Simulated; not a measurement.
# Dy10B6, a composed functional: a self-consistent calculation at fixed positions

Program: an electronic-structure code (development build), plane waves with its own PAW datasets. The cell is a known structure type with other elements put in, at an estimated volume. It was generated, and needn't be a real material.

## Input

Lengths are in Å, energies in eV and positions fractional. Keys for the starting density, mixing and convergence are left out.

```yaml
crystal:
  lattice:
    - [0.0, 7.252174, 0.0]
    - [7.252174, 0.0, 0.0]
    - [3.626087, 3.626087, -6.665636]
  atoms:
    - { symbol: Dy, position: [0.816, 0.316, 0.708] }
    - { symbol: Dy, position: [0.316, 0.476, 0.708] }
    - { symbol: Dy, position: [0.476, 0.976, 0.708] }
    - { symbol: Dy, position: [0.976, 0.816, 0.708] }
    - { symbol: Dy, position: [0.684, 0.524, 0.292] }
    - { symbol: Dy, position: [0.184, 0.684, 0.292] }
    - { symbol: Dy, position: [0.024, 0.184, 0.292] }
    - { symbol: Dy, position: [0.524, 0.024, 0.292] }
    - { symbol: Dy, position: [0.0, 0.0, 0.0] }
    - { symbol: Dy, position: [0.5, 0.5, 0.0] }
    - { symbol: B, position: [0.25, 0.25, 0.5] }
    - { symbol: B, position: [0.75, 0.75, 0.5] }
    - { symbol: B, position: [0.878, 0.378, 0.0] }
    - { symbol: B, position: [0.378, 0.122, 0.0] }
    - { symbol: B, position: [0.122, 0.622, 0.0] }
    - { symbol: B, position: [0.622, 0.878, 0.0] }
kpoints:
  mp_grid: { grid: [3, 3, 3], shift: [0.0, 0.0, 0.5] }
magnetization:
  spin_polarized: false
scf:
  occupations: { method: cold, width: 0.1293 }
hamiltonian:
  pseudopotentials: { kind: paw }
  xc: { exchange: r2scan, correlation: pbesol }
basis:
  ecutwfc: 500
```

## Result

- Free energy: -107188.8297 eV per cell, -6699.3019 eV per atom (its zero depends on the PAW datasets)
- Energy extrapolated to zero smearing: -107188.6546 eV per cell
- Valence electrons: 218
- k-points at the start of the run: 14 (the crystal's symmetry wasn't imposed)
- Spin: not polarised

Electrons near each atom are the smooth valence density's integral over a sphere (radii in Å: Dy 1.40, B 1.15). The spheres may overlap, only waves up to 11 Å⁻¹ are summed, and the values aren't ionic charges.

| Atom | Electrons |
|---|---|
| Dy 1 | 17.79 |
| Dy 2 | 17.79 |
| Dy 3 | 17.79 |
| Dy 4 | 17.79 |
| Dy 5 | 17.79 |
| Dy 6 | 17.79 |
| Dy 7 | 17.79 |
| Dy 8 | 17.79 |
| Dy 9 | 17.85 |
| Dy 10 | 17.85 |
| B 11 | 2.34 |
| B 12 | 2.34 |
| B 13 | 2.47 |
| B 14 | 2.47 |
| B 15 | 2.47 |
| B 16 | 2.47 |

Long-wave Fourier components of the smooth valence density, as its integral over the cell times exp(-iG·r), in electrons:

| h k l | d, Å | Re | Im |
|---|---|---|---|
| 0 0 1 | 6.666 | 3.75 | 0.00 |
| 1 1 1 | 5.128 | 2.18 | 0.00 |
| 1 -1 0 | 5.128 | 2.18 | 0.00 |
| 1 1 0 | 4.064 | 28.9 | 0.00 |
| 1 1 2 | 4.064 | 28.9 | 0.00 |
| 1 -1 1 | 4.064 | 28.9 | 0.00 |
| 1 -1 -1 | 4.064 | 28.9 | 0.00 |
| 0 2 1 | 3.626 | -28.5 | 0.04 |
| 2 0 1 | 3.626 | -28.4 | 0.00 |
| 0 0 2 | 3.333 | -56.2 | 0.00 |
| 0 2 0 | 3.185 | 37.7 | -0.02 |
| 0 2 2 | 3.185 | 37.7 | -0.02 |
| 2 0 0 | 3.185 | 37.7 | 0.00 |
| 2 0 2 | 3.185 | 37.7 | 0.00 |

This state isn't known to be the ground state.
